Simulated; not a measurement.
# SbMn3N, r2SCAN: a self-consistent calculation at fixed positions

Program: an electronic-structure code (development build), plane waves with its own PAW datasets. The cell is a known structure type with other elements put in, then strained and with its atoms displaced. It was generated, and needn't be a real material.

## Input

Lengths are in Å, energies in eV and positions fractional. Keys for the starting density, mixing and convergence are left out.

```yaml
crystal:
  lattice:
    - [4.229811, 0.063306, 0.044559]
    - [0.063306, 4.286834, -0.040114]
    - [0.044559, -0.040114, 4.216434]
  atoms:
    - { symbol: Sb, position: [0.967325, 0.007605, 0.008417] }
    - { symbol: Mn, position: [0.972557, 0.503927, 0.563774] }
    - { symbol: Mn, position: [0.506269, 0.953929, 0.530057] }
    - { symbol: Mn, position: [0.539068, 0.509243, 0.988248] }
    - { symbol: "N", position: [0.46965, 0.461712, 0.509888] }
kpoints:
  mp_grid: { grid: [4, 4, 4], shift: [0.5, 0.0, 0.5] }
magnetization:
  spin_polarized: false
scf:
  occupations: { method: fermi_dirac, width: 0.0614 }
  lower_state_search: "off"
hamiltonian:
  pseudopotentials: { kind: paw }
  xc: r2scan
basis:
  ecutwfc: 500
```

## Result

- Free energy: -18591.4231 eV per cell, -3718.2846 eV per atom (its zero depends on the PAW datasets)
- Energy extrapolated to zero smearing: -18591.3578 eV per cell
- Valence electrons: 65
- k-points at the start of the run: 32
- Spin: not polarised

Electrons near each atom are the smooth valence density's integral over a sphere (radii in Å: Sb 1.40, Mn 1.40, N 1.02). The spheres may overlap, only waves up to 11 Å⁻¹ are summed, and the values aren't ionic charges.

| Atom | Electrons |
|---|---|
| Sb 1 | 13.08 |
| Mn 2 | 14.44 |
| Mn 3 | 14.38 |
| Mn 4 | 14.47 |
| N 5 | 4.81 |

Long-wave Fourier components of the smooth valence density, as its integral over the cell times exp(-iG·r), in electrons:

| h k l | d, Å | Re | Im |
|---|---|---|---|
| 0 1 0 | 4.285 | -5.56 | 3.09 |
| 1 0 0 | 4.228 | -5.14 | 7.15 |
| 0 0 1 | 4.215 | -4.01 | 7.73 |
| 1 1 0 | 3.056 | 1.34 | -4.52 |
| 0 1 -1 | 3.034 | 2.20 | 1.48 |
| 1 0 1 | 3.018 | 1.79 | 3.60 |
| 0 1 1 | 2.976 | 0.75 | -5.84 |
| 1 -1 0 | 2.965 | 2.03 | 1.41 |
| 1 0 -1 | 2.953 | 3.40 | 2.26 |
| 1 1 1 | 2.476 | 31.5 | -4.12 |
| 1 1 -1 | 2.472 | 29.1 | 5.42 |
| 1 -1 1 | 2.458 | 30.0 | -5.59 |
| 1 -1 -1 | 2.393 | 28.6 | 3.55 |
| 0 2 0 | 2.142 | 31.0 | 3.61 |

This state isn't known to be the ground state.
